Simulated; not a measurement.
# TbRhIn5, BLYP: a self-consistent calculation at fixed positions

Program: an electronic-structure code (development build), plane waves with its own PAW datasets. The cell is strained, with displaced atoms. It was generated, and needn't be a real material.

## Input

Lengths are in Å, energies in eV and positions fractional. Keys for the starting density, mixing and convergence are left out.

```yaml
crystal:
  lattice:
    - [4.685008, 0.006229, -0.003024]
    - [0.006229, 4.591203, -0.153347]
    - [-0.00489, -0.247922, 7.624568]
  atoms:
    - { symbol: Tb, position: [0.013138, 0.971593, 0.990286] }
    - { symbol: Rh, position: [0.96405, 0.0141, 0.516627] }
    - { symbol: In, position: [0.49034, 0.475513, 0.018949] }
    - { symbol: In, position: [0.005169, 0.481907, 0.299868] }
    - { symbol: In, position: [0.475484, 0.061004, 0.310992] }
    - { symbol: In, position: [0.978055, 0.50229, 0.674028] }
    - { symbol: In, position: [0.486312, 0.026418, 0.719154] }
kpoints:
  mp_grid: { grid: [4, 4, 3], shift: [0.5, 0.5, 0.0] }
magnetization:
  spin_polarized: false
scf:
  occupations: { method: gaussian, width: 0.0717 }
  lower_state_search: "off"
hamiltonian:
  pseudopotentials: { kind: paw }
  xc: blyp
basis:
  ecutwfc: 420
```

## Result

- Free energy: -44448.3796 eV per cell, -6349.7685 eV per atom (its zero depends on the PAW datasets)
- Energy extrapolated to zero smearing: -44448.3623 eV per cell
- Valence electrons: 101
- k-points at the start of the run: 24
- Spin: not polarised

Electrons near each atom are the smooth valence density's integral over a sphere (radii in Å: Tb 1.40, Rh 1.40, In 1.40). The spheres may overlap, only waves up to 11 Å⁻¹ are summed, and the values aren't ionic charges.

| Atom | Electrons |
|---|---|
| Tb 1 | 16.93 |
| Rh 2 | 16.39 |
| In 3 | 11.55 |
| In 4 | 11.58 |
| In 5 | 11.53 |
| In 6 | 11.66 |
| In 7 | 11.57 |

Long-wave Fourier components of the smooth valence density, as the integral over the cell of the density times exp(-iG·r), in electrons:

| h k l | d, Å | Re | Im |
|---|---|---|---|
| 0 0 1 | 7.612 | -2.43 | 1.21 |
| 1 0 0 | 4.685 | 18.6 | -0.08 |
| 0 1 0 | 4.584 | 17.9 | -6.48 |
| 0 1 -1 | 4.046 | -3.26 | -0.78 |
| 1 0 -1 | 3.992 | -7.67 | -6.53 |
| 1 0 1 | 3.988 | -12.2 | -2.40 |
| 0 1 1 | 3.817 | -9.11 | 8.71 |
| 0 0 2 | 3.806 | 7.33 | -2.32 |
| 1 1 0 | 3.281 | -0.61 | 5.30 |
| 1 -1 0 | 3.272 | -0.03 | -6.64 |
| 1 1 -1 | 3.067 | 17.3 | 0.21 |
| 1 -1 1 | 3.058 | 18.4 | -4.95 |
| 0 1 -2 | 3.028 | 11.8 | -0.96 |
| 1 1 1 | 2.962 | 19.2 | 1.97 |

This state isn't known to be the ground state. Spin polarisation was switched off, and a magnetic state may lie much lower.
